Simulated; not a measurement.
# F6LaYSn2, PBE: a self-consistent calculation at fixed positions

Program: an electronic-structure code (development build), plane waves with its own PAW datasets. The cell is a known structure type with other elements put in, then strained and with its atoms displaced. It was generated, and needn't be a real material.

## Input

Lengths are in Å, energies in eV and positions fractional. Keys for the starting density, mixing and convergence are left out.

```yaml
crystal:
  lattice:
    - [-0.010896, 4.254008, 4.25663]
    - [4.199448, 0.026829, 4.218905]
    - [4.268399, 4.285235, -0.042122]
  atoms:
    - { symbol: F, position: [0.802027, 0.215354, 0.217073] }
    - { symbol: F, position: [0.257499, 0.77862, 0.203934] }
    - { symbol: F, position: [0.228245, 0.758758, 0.762466] }
    - { symbol: F, position: [0.750985, 0.240727, 0.750932] }
    - { symbol: F, position: [0.234193, 0.256035, 0.741841] }
    - { symbol: F, position: [0.759484, 0.760824, 0.223467] }
    - { symbol: La, position: [0.511268, 0.489679, 0.487295] }
    - { symbol: "Y", position: [0.004614, 0.988314, 0.005368] }
    - { symbol: Sn, position: [0.256331, 0.27446, 0.248824] }
    - { symbol: Sn, position: [0.731937, 0.74074, 0.759473] }
kpoints:
  mp_grid: { grid: [4, 4, 4], shift: [0.0, 0.0, 0.0] }
magnetization:
  spin_polarized: false
scf:
  occupations: { method: cold, width: 0.1097 }
  lower_state_search: "off"
hamiltonian:
  pseudopotentials: { kind: paw }
  xc: pbe
basis:
  ecutwfc: 420
```

## Result

- Free energy: -27002.7208 eV per cell, -2700.2721 eV per atom (its zero depends on the PAW datasets)
- Energy extrapolated to zero smearing: -27002.7189 eV per cell
- Valence electrons: 92
- k-points at the start of the run: 36
- Spin: not polarised

Electrons near each atom are the smooth valence density's integral over a sphere (radii in Å: F 0.96, La 1.40, Y 1.40, Sn 1.40). The spheres may overlap, only waves up to 11 Å⁻¹ are summed, and the values aren't ionic charges.

| Atom | Electrons |
|---|---|
| F 1 | 6.85 |
| F 2 | 6.82 |
| F 3 | 6.79 |
| F 4 | 6.78 |
| F 5 | 6.78 |
| F 6 | 6.80 |
| La 7 | 8.48 |
| Y 8 | 9.99 |
| Sn 9 | 12.11 |
| Sn 10 | 12.10 |

Long-wave Fourier components of the smooth valence density, as its integral over the cell times exp(-iG·r), in electrons:

| h k l | d, Å | Re | Im |
|---|---|---|---|
| 0 0 1 | 4.964 | 5.92 | -0.42 |
| 1 0 0 | 4.915 | 2.76 | -0.03 |
| 1 1 1 | 4.899 | 5.26 | -0.49 |
| 0 1 0 | 4.857 | 1.88 | 0.24 |
| 1 1 0 | 4.258 | 5.51 | -0.31 |
| 1 0 1 | 4.256 | 5.34 | -0.83 |
| 0 1 1 | 4.239 | 5.80 | 2.67 |
| 1 0 -1 | 3.033 | 15.5 | 1.20 |
| 1 1 2 | 3.024 | 15.1 | -1.87 |
| 0 1 -1 | 3.011 | 15.4 | 4.23 |
| 2 1 1 | 3.009 | 14.2 | -1.89 |
| 1 -1 0 | 2.983 | 15.4 | 2.47 |
| 1 2 1 | 2.976 | 14.1 | -2.04 |
| 1 1 -1 | 2.584 | 2.03 | -0.08 |

This state isn't known to be the ground state.
